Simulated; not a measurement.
# CaSn2As2, r2SCAN: a self-consistent calculation at fixed positions

Program: an electronic-structure code (development build), plane waves with its own PAW datasets. The cell is a known structure type with other elements put in, then strained and with its atoms displaced. It was generated, and needn't be a real material.

## Input

Lengths are in Å, energies in eV and positions fractional. Keys for the starting density, mixing and convergence are left out.

```yaml
crystal:
  lattice:
    - [4.059928, -0.01005, 0.002542]
    - [-2.038668, 3.571983, 0.018884]
    - [-2.027031, 1.24742, 9.407259]
  atoms:
    - { symbol: Ca, position: [0.959284, 0.983658, 0.99786] }
    - { symbol: Sn, position: [0.192829, 0.769286, 0.621093] }
    - { symbol: Sn, position: [0.779855, 0.181411, 0.374806] }
    - { symbol: As, position: [0.410397, 0.573969, 0.219794] }
    - { symbol: As, position: [0.597803, 0.39433, 0.76875] }
kpoints:
  mp_grid: { grid: [5, 5, 2], shift: [0.5, 0.5, 0.5] }
magnetization:
  spin_polarized: false
scf:
  occupations: { method: gaussian, width: 0.2611 }
  lower_state_search: "off"
hamiltonian:
  pseudopotentials: { kind: paw }
  xc: r2scan
basis:
  ecutwfc: 500
```

## Result

- Free energy: -23630.8444 eV per cell, -4726.1689 eV per atom (its zero depends on the PAW datasets)
- Energy extrapolated to zero smearing: -23630.8364 eV per cell
- Valence electrons: 68
- k-points at the start of the run: 25
- Spin: not polarised

Electrons near each atom are the smooth valence density's integral over a sphere (radii in Å: Ca 1.40, Sn 1.40, As 1.40). The spheres may overlap, only waves up to 11 Å⁻¹ are summed, and the values aren't ionic charges.

| Atom | Electrons |
|---|---|
| Ca 1 | 8.34 |
| Sn 2 | 12.18 |
| Sn 3 | 12.15 |
| As 4 | 14.12 |
| As 5 | 14.14 |

Long-wave Fourier components of the smooth valence density, as its integral over the cell times exp(-iG·r), in electrons:

| h k l | d, Å | Re | Im |
|---|---|---|---|
| 0 0 1 | 9.401 | -5.15 | 0.03 |
| 0 0 2 | 4.701 | -16.0 | -1.52 |
| 0 1 0 | 3.534 | -7.54 | -0.45 |
| 1 -1 -1 | 3.510 | -7.78 | 3.53 |
| 1 0 0 | 3.497 | -7.49 | 2.49 |
| 0 1 1 | 3.467 | -0.69 | -0.72 |
| 1 -1 0 | 3.426 | -0.48 | 0.91 |
| 1 0 -1 | 3.411 | -0.41 | -0.19 |
| 0 1 -1 | 3.168 | -0.03 | 0.78 |
| 1 -1 -2 | 3.167 | 0.54 | 2.68 |
| 1 0 1 | 3.159 | -0.53 | 2.21 |
| 0 0 3 | 3.134 | 7.82 | -0.33 |
| 0 1 2 | 3.030 | 40.6 | 6.95 |
| 1 -1 1 | 2.990 | 40.7 | -1.72 |

This state isn't known to be the ground state.
